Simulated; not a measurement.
# Pd4K2Nb2, r2SCAN: a self-consistent calculation at fixed positions

Program: an electronic-structure code (development build), plane waves with its own PAW datasets. The cell is a known structure type with other elements put in, at an estimated volume. It was generated, and needn't be a real material.

## Input

Lengths are in Å, energies in eV and positions fractional. Keys for the starting density, mixing and convergence are left out.

```yaml
crystal:
  lattice:
    - [1.611147, 2.790584, 0.0]
    - [-1.611147, 2.790584, 0.0]
    - [0.0, 0.0, 15.624999]
  atoms:
    - { symbol: Pd, position: [0.3333, 0.3334, 0.153] }
    - { symbol: Pd, position: [0.6666, 0.6667, 0.653] }
    - { symbol: Pd, position: [0.3333, 0.3334, 0.347] }
    - { symbol: Pd, position: [0.6667, 0.6667, 0.847] }
    - { symbol: K, position: [0.0, 0.0, 0.0] }
    - { symbol: K, position: [0.0, 0.0, 0.5] }
    - { symbol: Nb, position: [0.0, 0.0, 0.25] }
    - { symbol: Nb, position: [0.0, 0.0, 0.75] }
kpoints:
  mp_grid: { grid: [6, 6, 2], shift: [0.0, 0.0, 0.5] }
magnetization:
  spin_polarized: false
scf:
  occupations: { method: fermi_dirac }
  lower_state_search: "off"
hamiltonian:
  pseudopotentials: { kind: paw }
  xc: r2scan
basis:
  ecutwfc: 500
```

## Result

- Free energy: -40149.8922 eV per cell, -5018.7365 eV per atom (its zero depends on the PAW datasets)
- Energy extrapolated to zero smearing: -40149.7911 eV per cell
- Valence electrons: 116
- k-points at the start of the run: 21
- Spin: not polarised

Electrons near each atom are the smooth valence density's integral over a sphere (radii in Å: Pd 1.40, K 1.40, Nb 1.40). The spheres may overlap, only waves up to 11 Å⁻¹ are summed, and the values aren't ionic charges.

| Atom | Electrons |
|---|---|
| Pd 1 | 17.80 |
| Pd 2 | 17.80 |
| Pd 3 | 17.80 |
| Pd 4 | 17.80 |
| K 5 | 8.03 |
| K 6 | 8.03 |
| Nb 7 | 12.08 |
| Nb 8 | 12.08 |

Long-wave Fourier components of the smooth valence density, as its integral over the cell times exp(-iG·r), in electrons:

| h k l | d, Å | Re | Im |
|---|---|---|---|
| 0 0 2 | 7.812 | -30.5 | 0.00 |
| 0 0 4 | 3.906 | -12.9 | 0.00 |
| 0 1 0 | 2.791 | -0.06 | 0.01 |
| 1 0 0 | 2.791 | -0.05 | 0.00 |
| 1 1 0 | 2.791 | -0.05 | 0.00 |
| 0 1 1 | 2.747 | -30.8 | 0.01 |
| 0 1 -1 | 2.747 | 30.8 | -0.01 |
| 1 0 1 | 2.747 | -30.8 | 0.00 |
| 1 0 -1 | 2.747 | 30.8 | 0.01 |
| 1 1 1 | 2.747 | 30.8 | 0.00 |
| 1 1 -1 | 2.747 | -30.8 | 0.01 |
| 0 1 2 | 2.628 | 4.45 | 0.00 |
| 0 1 -2 | 2.628 | 4.45 | 0.00 |
| 1 0 2 | 2.628 | 4.45 | 0.01 |

This state isn't known to be the ground state.
